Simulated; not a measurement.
# O6F2K6C2, r2SCAN: a self-consistent calculation at fixed positions

Program: an electronic-structure code (development build), plane waves with its own PAW datasets. The cell is strained, with displaced atoms. It was generated, and needn't be a real material.

## Input

Lengths are in Å, energies in eV and positions fractional. Keys for the starting density, mixing and convergence are left out.

```yaml
crystal:
  lattice:
    - [3.747315, 2.15504, 5.502546]
    - [-3.758525, 2.170849, 5.50396]
    - [0.008086, -4.327114, 5.503733]
  atoms:
    - { symbol: O, position: [0.930861, 0.746279, 0.579382] }
    - { symbol: O, position: [0.583262, 0.928627, 0.737645] }
    - { symbol: O, position: [0.746419, 0.56345, 0.934819] }
    - { symbol: O, position: [0.075421, 0.239978, 0.427776] }
    - { symbol: O, position: [0.421013, 0.074017, 0.250025] }
    - { symbol: O, position: [0.257539, 0.421975, 0.074235] }
    - { symbol: F, position: [0.990135, 0.998243, 0.008649] }
    - { symbol: F, position: [0.493719, 0.502616, 0.500015] }
    - { symbol: K, position: [0.320053, 0.764382, 0.18021] }
    - { symbol: K, position: [0.18624, 0.322485, 0.745664] }
    - { symbol: K, position: [0.753055, 0.179152, 0.32721] }
    - { symbol: K, position: [0.683638, 0.254003, 0.818876] }
    - { symbol: K, position: [0.801629, 0.697648, 0.247278] }
    - { symbol: K, position: [0.25393, 0.822514, 0.67399] }
    - { symbol: C, position: [0.751154, 0.749127, 0.747297] }
    - { symbol: C, position: [0.246116, 0.25374, 0.246565] }
kpoints:
  mp_grid: { grid: [3, 3, 3], shift: [0.0, 0.5, 0.5] }
magnetization:
  spin_polarized: false
scf:
  occupations: { method: fermi_dirac }
  lower_state_search: "off"
hamiltonian:
  pseudopotentials: { kind: paw }
  xc: r2scan
basis:
  ecutwfc: 500
```

## Result

- Free energy: -14802.0026 eV per cell, -925.1252 eV per atom (its zero depends on the PAW datasets)
- Energy extrapolated to zero smearing: -14802.0026 eV per cell
- Valence electrons: 112
- k-points at the start of the run: 14
- Spin: not polarised

Electrons near each atom are the smooth valence density's integral over a sphere (radii in Å: O 0.95, F 0.96, K 1.40, C 1.06). The spheres may overlap, only waves up to 11 Å⁻¹ are summed, and the values aren't ionic charges.

| Atom | Electrons |
|---|---|
| O 1 | 5.93 |
| O 2 | 5.93 |
| O 3 | 5.80 |
| O 4 | 5.91 |
| O 5 | 5.91 |
| O 6 | 5.96 |
| F 7 | 6.73 |
| F 8 | 6.74 |
| K 9 | 7.86 |
| K 10 | 7.86 |
| K 11 | 7.86 |
| K 12 | 7.86 |
| K 13 | 7.85 |
| K 14 | 7.86 |
| C 15 | 5.45 |
| C 16 | 5.70 |

Long-wave Fourier components of the smooth valence density, as the integral over the cell of the density times exp(-iG·r), in electrons:

| h k l | d, Å | Re | Im |
|---|---|---|---|
| 0 1 0 | 6.056 | 1.37 | -0.08 |
| 0 0 1 | 6.040 | -0.92 | -0.44 |
| 1 0 0 | 6.036 | -0.97 | 0.39 |
| 1 1 1 | 5.503 | -1.47 | 0.02 |
| 1 0 1 | 5.111 | -2.48 | 1.35 |
| 1 1 0 | 5.102 | -1.82 | -0.28 |
| 0 1 1 | 5.101 | -2.62 | -2.06 |
| 0 1 -1 | 3.755 | 4.58 | 1.43 |
| 1 -1 0 | 3.753 | 7.30 | 0.74 |
| 1 0 -1 | 3.742 | 6.08 | 0.58 |
| 1 2 1 | 3.486 | 25.3 | 0.61 |
| 1 1 2 | 3.483 | 27.0 | 1.66 |
| 2 1 1 | 3.482 | 25.9 | 0.66 |
| 1 -1 1 | 3.193 | 0.92 | -2.34 |

This state isn't known to be the ground state.
